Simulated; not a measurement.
# BiTl2Cl6, r2SCAN: a self-consistent calculation at fixed positions

Program: an electronic-structure code (development build), plane waves with its own PAW datasets. The cell is a known structure type with other elements put in, at an estimated volume. It was generated, and needn't be a real material.

## Input

Lengths are in Å, energies in eV and positions fractional. Keys for the starting density, mixing and convergence are left out.

```yaml
crystal:
  lattice:
    - [0.0, 5.004469, 5.004469]
    - [5.004469, 0.0, 5.004469]
    - [5.004469, 5.004469, 0.0]
  atoms:
    - { symbol: Bi, position: [0.0, 0.0, 0.0] }
    - { symbol: Tl, position: [0.25, 0.25, 0.25] }
    - { symbol: Tl, position: [0.75, 0.75, 0.75] }
    - { symbol: Cl, position: [0.76, 0.24, 0.24] }
    - { symbol: Cl, position: [0.24, 0.76, 0.24] }
    - { symbol: Cl, position: [0.24, 0.76, 0.76] }
    - { symbol: Cl, position: [0.76, 0.24, 0.76] }
    - { symbol: Cl, position: [0.24, 0.24, 0.76] }
    - { symbol: Cl, position: [0.76, 0.76, 0.24] }
kpoints:
  mp_grid: { grid: [3, 3, 3], shift: [0.0, 0.0, 0.0] }
magnetization:
  spin_polarized: false
scf:
  occupations: { method: gaussian, width: 0.0524 }
  lower_state_search: "off"
hamiltonian:
  pseudopotentials: { kind: paw }
  xc: r2scan
basis:
  ecutwfc: 500
```

## Result

- Free energy: -41837.3607 eV per cell, -4648.5956 eV per atom (its zero depends on the PAW datasets)
- Energy extrapolated to zero smearing: -41837.3581 eV per cell
- Valence electrons: 83
- k-points at the start of the run: 4
- Spin: not polarised

Electrons near each atom are the smooth valence density's integral over a sphere (radii in Å: Bi 1.40, Tl 1.40, Cl 1.28). The spheres may overlap, only waves up to 11 Å⁻¹ are summed, and the values aren't ionic charges.

| Atom | Electrons |
|---|---|
| Bi 1 | 13.11 |
| Tl 2 | 11.08 |
| Tl 3 | 11.08 |
| Cl 4 | 6.28 |
| Cl 5 | 6.28 |
| Cl 6 | 6.28 |
| Cl 7 | 6.28 |
| Cl 8 | 6.28 |
| Cl 9 | 6.28 |

Long-wave Fourier components of the smooth valence density, as its integral over the cell times exp(-iG·r), in electrons:

| h k l | d, Å | Re | Im |
|---|---|---|---|
| 1 1 1 | 5.779 | 14.3 | 0.00 |
| 0 0 1 | 5.779 | 14.3 | 0.00 |
| 0 1 0 | 5.779 | 14.3 | 0.00 |
| 1 0 0 | 5.779 | 14.3 | 0.00 |
| 0 1 1 | 5.005 | 2.56 | 0.00 |
| 1 0 1 | 5.005 | 2.56 | 0.00 |
| 1 1 0 | 5.005 | 2.56 | 0.00 |
| 1 1 2 | 3.539 | 16.7 | 0.00 |
| 1 -1 0 | 3.539 | 16.7 | 0.00 |
| 1 2 1 | 3.539 | 16.7 | 0.00 |
| 2 1 1 | 3.539 | 16.7 | 0.00 |
| 0 1 -1 | 3.539 | 16.7 | 0.00 |
| 1 0 -1 | 3.539 | 16.7 | 0.00 |
| 0 1 2 | 3.018 | 7.40 | 0.00 |

This state isn't known to be the ground state.
